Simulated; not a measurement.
# Ag4Ce, PBE: a self-consistent calculation at fixed positions

Program: an electronic-structure code (development build), plane waves with its own PAW datasets. The cell is a known structure type with other elements put in, then strained and with its atoms displaced. It was generated, and needn't be a real material.

## Input

Lengths are in Å, energies in eV and positions fractional. Keys for the starting density, mixing and convergence are left out.

```yaml
crystal:
  lattice:
    - [0.002858, -0.052117, 4.114354]
    - [3.488746, -3.431246, 2.101267]
    - [3.377235, 3.322594, -2.096682]
  atoms:
    - { symbol: Ag, position: [0.392931, 0.817979, 0.600565] }
    - { symbol: Ag, position: [0.203146, 0.411135, 0.817126] }
    - { symbol: Ag, position: [0.592093, 0.193972, 0.39317] }
    - { symbol: Ag, position: [0.811902, 0.591253, 0.201613] }
    - { symbol: Ce, position: [0.980481, 0.005849, 0.994778] }
kpoints:
  mp_grid: { grid: [5, 4, 4], shift: [0.0, 0.0, 0.5] }
magnetization:
  spin_polarized: false
scf:
  occupations: { method: fermi_dirac }
  lower_state_search: "off"
hamiltonian:
  pseudopotentials: { kind: paw }
  xc: pbe
basis:
  ecutwfc: 420
```

## Result

- Free energy: -36937.7133 eV per cell, -7387.5427 eV per atom (its zero depends on the PAW datasets)
- Energy extrapolated to zero smearing: -36937.5919 eV per cell
- Valence electrons: 88
- k-points at the start of the run: 40
- Spin: not polarised

Electrons near each atom are the smooth valence density's integral over a sphere (radii in Å: Ag 1.40, Ce 1.40). The spheres may overlap, only waves up to 11 Å⁻¹ are summed, and the values aren't ionic charges.

| Atom | Electrons |
|---|---|
| Ag 1 | 18.16 |
| Ag 2 | 18.16 |
| Ag 3 | 18.17 |
| Ag 4 | 18.14 |
| Ce 5 | 9.49 |

Long-wave Fourier components of the smooth valence density, as its integral over the cell times exp(-iG·r), in electrons:

| h k l | d, Å | Re | Im |
|---|---|---|---|
| 0 1 0 | 4.872 | -6.87 | -0.55 |
| 0 0 1 | 4.718 | -6.14 | -0.91 |
| 1 1 -1 | 3.545 | -7.67 | 0.56 |
| 1 1 0 | 3.529 | -9.75 | 1.76 |
| 1 0 -1 | 3.527 | -7.50 | 0.50 |
| 1 0 0 | 3.466 | -7.58 | -0.80 |
| 0 1 1 | 3.432 | -12.7 | 0.04 |
| 0 1 -1 | 3.349 | -9.36 | -1.90 |
| 1 2 0 | 2.488 | 45.6 | -1.77 |
| 1 2 -1 | 2.477 | -10.0 | 0.93 |
| 1 -1 -1 | 2.458 | 45.1 | 2.14 |
| 1 0 -2 | 2.444 | -8.04 | -1.07 |
| 0 2 0 | 2.436 | -2.98 | 0.76 |
| 1 1 -2 | 2.435 | 44.9 | 0.75 |

This state isn't known to be the ground state.
